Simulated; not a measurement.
# Cs2Au4S4, PBE: a self-consistent calculation at fixed positions

Program: an electronic-structure code (development build), plane waves with its own PAW datasets. The cell is a known structure type with other elements put in, then strained and with its atoms displaced. It was generated, and needn't be a real material.

## Input

Lengths are in Å, energies in eV and positions fractional. Keys for the starting density, mixing and convergence are left out.

```yaml
crystal:
  lattice:
    - [0.043545, 6.580867, 0.110763]
    - [6.165923, 0.043545, -0.065635]
    - [3.170409, 3.201376, -6.500596]
  atoms:
    - { symbol: Cs, position: [0.368979, 0.605305, 0.759716] }
    - { symbol: Cs, position: [0.639677, 0.359674, 0.220683] }
    - { symbol: Au, position: [0.934126, 0.512396, 0.501592] }
    - { symbol: Au, position: [0.516981, 0.041314, 0.96542] }
    - { symbol: Au, position: [0.966558, 0.989107, 0.494237] }
    - { symbol: Au, position: [0.013376, 0.013676, 0.992357] }
    - { symbol: S, position: [0.160403, 0.401066, 0.237505] }
    - { symbol: S, position: [0.376239, 0.11432, 0.786907] }
    - { symbol: S, position: [0.855926, 0.601103, 0.770673] }
    - { symbol: S, position: [0.590442, 0.856211, 0.293856] }
kpoints:
  mp_grid: { grid: [3, 3, 3], shift: [0.0, 0.0, 0.0] }
magnetization:
  spin_polarized: false
scf:
  occupations: { method: fermi_dirac }
  lower_state_search: "off"
hamiltonian:
  pseudopotentials: { kind: paw }
  xc: pbe
basis:
  ecutwfc: 420
```

## Result

- Free energy: -67546.4346 eV per cell, -6754.6435 eV per atom (its zero depends on the PAW datasets)
- Energy extrapolated to zero smearing: -67546.3040 eV per cell
- Valence electrons: 118
- k-points at the start of the run: 14
- Spin: not polarised

Electrons near each atom are the smooth valence density's integral over a sphere (radii in Å: Cs 1.40, Au 1.40, S 1.32). The spheres may overlap, only waves up to 11 Å⁻¹ are summed, and the values aren't ionic charges.

| Atom | Electrons |
|---|---|
| Cs 1 | 6.76 |
| Cs 2 | 6.76 |
| Au 3 | 17.86 |
| Au 4 | 18.30 |
| Au 5 | 17.79 |
| Au 6 | 17.83 |
| S 7 | 5.29 |
| S 8 | 6.40 |
| S 9 | 5.45 |
| S 10 | 5.20 |

Long-wave Fourier components of the smooth valence density, as its integral over the cell times exp(-iG·r), in electrons:

| h k l | d, Å | Re | Im |
|---|---|---|---|
| 0 0 1 | 6.519 | 2.07 | 4.07 |
| 1 0 0 | 5.955 | 20.9 | 9.67 |
| 1 0 1 | 5.794 | -23.6 | -12.9 |
| 0 1 1 | 5.619 | 23.2 | -7.05 |
| 0 1 0 | 5.528 | 21.8 | -3.49 |
| 1 1 1 | 4.530 | 1.37 | 0.53 |
| 1 -1 0 | 4.466 | 0.74 | -7.14 |
| 1 -1 -1 | 3.752 | -6.98 | 1.98 |
| 1 1 0 | 3.734 | -3.90 | 1.51 |
| 1 1 2 | 3.706 | 5.10 | -6.11 |
| 1 0 -1 | 3.684 | -29.9 | -6.55 |
| 1 -1 1 | 3.620 | 4.69 | -1.87 |
| 0 1 2 | 3.588 | 30.6 | 8.34 |
| 1 0 2 | 3.571 | 32.2 | 3.72 |

This state isn't known to be the ground state.
